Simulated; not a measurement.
# ZnGeIn2, LDA: a self-consistent calculation at fixed positions

Program: an electronic-structure code (development build), plane waves with its own PAW datasets. The cell is a known structure type with other elements put in, then strained and with its atoms displaced. It was generated, and needn't be a real material.

## Input

Lengths are in Å, energies in eV and positions fractional. Keys for the starting density, mixing and convergence are left out.

```yaml
crystal:
  lattice:
    - [0.038975, 3.488858, 3.548737]
    - [3.564076, -0.028196, 3.615908]
    - [3.517654, 3.509607, 0.018226]
  atoms:
    - { symbol: Zn, position: [0.786699, 0.731636, 0.727836] }
    - { symbol: Ge, position: [0.509671, 0.468347, 0.459221] }
    - { symbol: In, position: [0.038278, 0.989932, 0.988347] }
    - { symbol: In, position: [0.239518, 0.226305, 0.264743] }
kpoints:
  mp_grid: { grid: [5, 4, 5], shift: [0.0, 0.0, 0.0] }
magnetization:
  spin_polarized: false
scf:
  occupations: { method: fermi_dirac, width: 0.0324 }
  lower_state_search: "off"
hamiltonian:
  pseudopotentials: { kind: paw }
  xc: lda
basis:
  ecutwfc: 420
```

## Result

- Free energy: -18375.2531 eV per cell, -4593.8133 eV per atom (its zero depends on the PAW datasets)
- Energy extrapolated to zero smearing: -18375.2501 eV per cell
- Valence electrons: 52
- k-points at the start of the run: 51
- Spin: not polarised

Electrons near each atom are the smooth valence density's integral over a sphere (radii in Å: Zn 1.40, Ge 1.40, In 1.40). The spheres may overlap, only waves up to 11 Å⁻¹ are summed, and the values aren't ionic charges.

| Atom | Electrons |
|---|---|
| Zn 1 | 11.04 |
| Ge 2 | 12.64 |
| In 3 | 11.48 |
| In 4 | 11.47 |

Long-wave Fourier components of the smooth valence density, as its integral over the cell times exp(-iG·r), in electrons:

| h k l | d, Å | Re | Im |
|---|---|---|---|
| 0 1 0 | 4.137 | -1.26 | -1.31 |
| 1 1 1 | 4.093 | -1.86 | -5.63 |
| 0 0 1 | 4.066 | -3.63 | -1.89 |
| 1 0 0 | 4.034 | 0.81 | -1.47 |
| 1 1 0 | 3.572 | 1.40 | -0.85 |
| 0 1 1 | 3.521 | 0.51 | 3.00 |
| 1 0 1 | 3.513 | 1.06 | 1.68 |
| 1 2 1 | 2.538 | 27.3 | 7.36 |
| 0 1 -1 | 2.522 | 28.7 | 0.78 |
| 1 -1 0 | 2.489 | 27.5 | -7.13 |
| 2 1 1 | 2.488 | 27.4 | 0.32 |
| 1 1 2 | 2.485 | 26.6 | 6.38 |
| 1 0 -1 | 2.478 | 27.1 | -6.30 |
| 1 2 0 | 2.171 | -3.96 | -5.03 |

This state isn't known to be the ground state.
